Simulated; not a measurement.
# Au6Cu2, r2SCAN: a self-consistent calculation at fixed positions

Program: an electronic-structure code (development build), plane waves with its own PAW datasets. The cell is strained, with displaced atoms. It was generated, and needn't be a real material.

## Input

Lengths are in Å, energies in eV and positions fractional. Keys for the starting density, mixing and convergence are left out.

```yaml
crystal:
  lattice:
    - [8.027338, -0.05154, -0.019401]
    - [-0.02577, 3.956462, -0.132519]
    - [-0.009701, -0.132519, 3.986721]
  atoms:
    - { symbol: Au, position: [0.033735, 0.53186, 0.458712] }
    - { symbol: Au, position: [0.501186, 0.468818, 0.508553] }
    - { symbol: Au, position: [0.271451, 0.928702, 0.577037] }
    - { symbol: Au, position: [0.724673, 0.046923, 0.441956] }
    - { symbol: Au, position: [0.261297, 0.489784, 0.063027] }
    - { symbol: Au, position: [0.753741, 0.470682, 0.074606] }
    - { symbol: Cu, position: [0.008497, 0.978154, 0.006796] }
    - { symbol: Cu, position: [0.48726, 0.059163, 0.994666] }
kpoints:
  mp_grid: { grid: [3, 5, 5], shift: [0.0, 0.5, 0.0] }
magnetization:
  spin_polarized: false
scf:
  occupations: { method: fermi_dirac }
  lower_state_search: "off"
hamiltonian:
  pseudopotentials: { kind: paw }
  xc: r2scan
basis:
  ecutwfc: 500
```

## Result

- Free energy: -92239.9057 eV per cell, -11529.9882 eV per atom (its zero depends on the PAW datasets)
- Energy extrapolated to zero smearing: -92239.8717 eV per cell
- Valence electrons: 152
- k-points at the start of the run: 38
- Spin: not polarised

Electrons near each atom are the smooth valence density's integral over a sphere (radii in Å: Au 1.40, Cu 1.40). The spheres may overlap, only waves up to 11 Å⁻¹ are summed, and the values aren't ionic charges.

| Atom | Electrons |
|---|---|
| Au 1 | 18.13 |
| Au 2 | 18.23 |
| Au 3 | 18.23 |
| Au 4 | 18.23 |
| Au 5 | 18.20 |
| Au 6 | 18.16 |
| Cu 7 | 18.41 |
| Cu 8 | 18.81 |

Long-wave Fourier components of the smooth valence density, as its integral over the cell times exp(-iG·r), in electrons:

| h k l | d, Å | Re | Im |
|---|---|---|---|
| 1 0 0 | 8.027 | -6.35 | -6.02 |
| 2 0 0 | 4.013 | 3.59 | -3.22 |
| 0 0 1 | 3.980 | 4.22 | -13.5 |
| 0 1 0 | 3.950 | 1.41 | -5.10 |
| 1 0 -1 | 3.574 | -7.38 | 4.69 |
| 1 -1 0 | 3.562 | -13.2 | -11.3 |
| 1 0 1 | 3.558 | 14.8 | -5.59 |
| 1 1 0 | 3.526 | 9.57 | 14.3 |
| 0 1 -1 | 2.902 | 13.6 | -19.5 |
| 2 0 -1 | 2.834 | 9.59 | 2.00 |
| 2 -1 0 | 2.834 | 8.53 | 4.65 |
| 2 0 1 | 2.818 | 3.44 | 13.7 |
| 2 1 0 | 2.797 | 8.23 | 0.36 |
| 1 -1 1 | 2.734 | 17.2 | -5.67 |

This state isn't known to be the ground state.
